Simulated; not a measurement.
# Na2Os2H8, PBE: a self-consistent calculation at fixed positions

Program: an electronic-structure code (development build), plane waves with its own PAW datasets. The cell is a known structure type with other elements put in, then strained and with its atoms displaced. It was generated, and needn't be a real material.

## Input

Lengths are in Å, energies in eV and positions fractional. Keys for the starting density, mixing and convergence are left out.

```yaml
crystal:
  lattice:
    - [0.017431, 4.883029, -0.087701]
    - [4.840067, 0.017431, 0.021859]
    - [2.404853, 2.546102, -5.454665]
  atoms:
    - { symbol: Na, position: [0.367673, 0.107348, 0.750872] }
    - { symbol: Na, position: [0.618554, 0.857487, 0.259404] }
    - { symbol: Os, position: [0.886904, 0.62259, 0.747236] }
    - { symbol: Os, position: [0.132063, 0.377886, 0.250747] }
    - { symbol: H, position: [0.624464, 0.29379, 0.925615] }
    - { symbol: H, position: [0.813769, 0.430419, 0.436784] }
    - { symbol: H, position: [0.922359, 0.792163, 0.92305] }
    - { symbol: H, position: [0.245649, 0.138777, 0.416225] }
    - { symbol: H, position: [0.364786, 0.697778, 0.094039] }
    - { symbol: H, position: [0.187782, 0.556369, 0.591375] }
    - { symbol: H, position: [0.081882, 0.196959, 0.060206] }
    - { symbol: H, position: [0.729491, 0.871412, 0.578902] }
kpoints:
  mp_grid: { grid: [4, 4, 4], shift: [0.5, 0.5, 0.5] }
magnetization:
  spin_polarized: false
scf:
  occupations: { method: fermi_dirac }
  lower_state_search: "off"
hamiltonian:
  pseudopotentials: { kind: paw }
  xc: pbe
total_charge: 1
basis:
  ecutwfc: 420
```

## Result

- Free energy: -25870.1387 eV per cell, -2155.8449 eV per atom (its zero depends on the PAW datasets)
- Energy extrapolated to zero smearing: -25870.0646 eV per cell
- Valence electrons: 57
- k-points at the start of the run: 32
- Spin: not polarised

Electrons near each atom are the smooth valence density's integral over a sphere (radii in Å: Na 1.40, Os 1.40, H 0.66). The spheres may overlap, only waves up to 11 Å⁻¹ are summed, and the values aren't ionic charges.

| Atom | Electrons |
|---|---|
| Na 1 | 8.25 |
| Na 2 | 8.24 |
| Os 3 | 14.81 |
| Os 4 | 14.85 |
| H 5 | 0.65 |
| H 6 | 0.71 |
| H 7 | 0.68 |
| H 8 | 0.77 |
| H 9 | 0.71 |
| H 10 | 0.79 |
| H 11 | 0.61 |
| H 12 | 0.66 |

Long-wave Fourier components of the smooth valence density, as its integral over the cell times exp(-iG·r), in electrons:

| h k l | d, Å | Re | Im |
|---|---|---|---|
| 0 0 1 | 5.419 | -0.69 | 0.11 |
| 1 0 1 | 4.511 | -7.35 | 1.05 |
| 0 1 0 | 4.434 | -7.22 | 1.11 |
| 0 1 1 | 4.404 | -6.58 | 0.69 |
| 1 0 0 | 4.392 | 7.53 | -1.56 |
| 1 1 1 | 3.449 | 0.48 | 0.04 |
| 1 -1 0 | 3.424 | -0.27 | 0.15 |
| 1 0 2 | 2.955 | -4.18 | 0.83 |
| 1 -1 1 | 2.937 | 31.0 | -2.44 |
| 1 1 2 | 2.935 | 30.7 | -0.02 |
| 0 1 -1 | 2.908 | 3.78 | -1.37 |
| 1 1 0 | 2.885 | -30.2 | -0.92 |
| 0 1 2 | 2.882 | 4.14 | -0.46 |
| 1 0 -1 | 2.855 | 3.43 | -1.62 |

This state isn't known to be the ground state.
